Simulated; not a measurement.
# Er4Cu4S8, r2SCAN: a self-consistent calculation at fixed positions

Program: an electronic-structure code (development build), plane waves with its own PAW datasets. The cell matches entry 7221518 of the Crystallography Open Database, at 0.998 times its volume per atom.

## Input

Lengths are in Å, energies in eV and positions fractional. Keys for the starting density, mixing and convergence are left out.

```yaml
crystal:
  lattice:
    - [13.304195, 0.0, 0.0]
    - [0.0, 3.949265, 0.0]
    - [0.0, 0.0, 6.255742]
  atoms:
    - { symbol: Er, position: [0.13475, 0.25, 0.4937] }
    - { symbol: Er, position: [0.36525, 0.75, 0.9937] }
    - { symbol: Er, position: [0.63475, 0.25, 0.0063] }
    - { symbol: Er, position: [0.86525, 0.75, 0.5063] }
    - { symbol: Cu, position: [0.4466, 0.25, 0.3901] }
    - { symbol: Cu, position: [0.0534, 0.75, 0.8901] }
    - { symbol: Cu, position: [0.9466, 0.25, 0.1099] }
    - { symbol: Cu, position: [0.5534, 0.75, 0.6099] }
    - { symbol: S, position: [0.2921, 0.25, 0.2287] }
    - { symbol: S, position: [0.2079, 0.75, 0.7287] }
    - { symbol: S, position: [0.7921, 0.25, 0.2713] }
    - { symbol: S, position: [0.7079, 0.75, 0.7713] }
    - { symbol: S, position: [0.4617, 0.25, 0.7607] }
    - { symbol: S, position: [0.0383, 0.75, 0.2607] }
    - { symbol: S, position: [0.9617, 0.25, 0.7393] }
    - { symbol: S, position: [0.5383, 0.75, 0.2393] }
kpoints:
  mp_grid: { grid: [2, 5, 3], shift: [0.5, 0.5, 0.5] }
magnetization:
  spin_polarized: false
scf:
  occupations: { method: fermi_dirac }
  lower_state_search: standard
hamiltonian:
  pseudopotentials: { kind: paw }
  xc: r2scan
basis:
  ecutwfc: 500
```

## Result

- Free energy: -82181.4050 eV per cell, -5136.3378 eV per atom (its zero depends on the PAW datasets)
- Energy extrapolated to zero smearing: -82180.6574 eV per cell
- Valence electrons: 212
- k-points at the start of the run: 15 (the crystal's symmetry wasn't imposed)
- Spin: not polarised

Electrons near each atom are the smooth valence density's integral over a sphere (radii in Å: Er 1.40, Cu 1.40, S 1.32). The spheres may overlap, only waves up to 11 Å⁻¹ are summed, and the values aren't ionic charges.

| Atom | Electrons |
|---|---|
| Er 1 | 19.95 |
| Er 2 | 19.95 |
| Er 3 | 19.95 |
| Er 4 | 19.95 |
| Cu 5 | 18.52 |
| Cu 6 | 18.52 |
| Cu 7 | 18.52 |
| Cu 8 | 18.52 |
| S 9 | 5.48 |
| S 10 | 5.48 |
| S 11 | 5.48 |
| S 12 | 5.48 |
| S 13 | 5.48 |
| S 14 | 5.48 |
| S 15 | 5.48 |
| S 16 | 5.48 |

Long-wave Fourier components of the smooth valence density, as the integral over the cell of the density times exp(-iG·r), in electrons:

| h k l | d, Å | Re | Im |
|---|---|---|---|
| 2 0 0 | 6.652 | 46.4 | 0.00 |
| 1 0 1 | 5.661 | -1.51 | 0.00 |
| 1 0 -1 | 5.661 | -1.51 | 0.00 |
| 2 0 1 | 4.557 | 24.5 | 0.00 |
| 2 0 -1 | 4.557 | -24.5 | 0.00 |
| 3 0 1 | 3.618 | 79.3 | 0.00 |
| 3 0 -1 | 3.618 | 79.3 | 0.00 |
| 2 1 0 | 3.396 | -11.3 | 0.00 |
| 2 -1 0 | 3.396 | 11.3 | 0.00 |
| 0 1 1 | 3.340 | -41.1 | 0.00 |
| 0 1 -1 | 3.340 | 41.1 | 0.00 |
| 4 0 0 | 3.326 | -32.8 | 0.00 |
| 1 1 1 | 3.239 | 58.9 | 0.00 |
| 1 1 -1 | 3.239 | 58.9 | 0.00 |

This state isn't known to be the ground state. Spin polarisation was switched off, and a magnetic state may lie much lower.
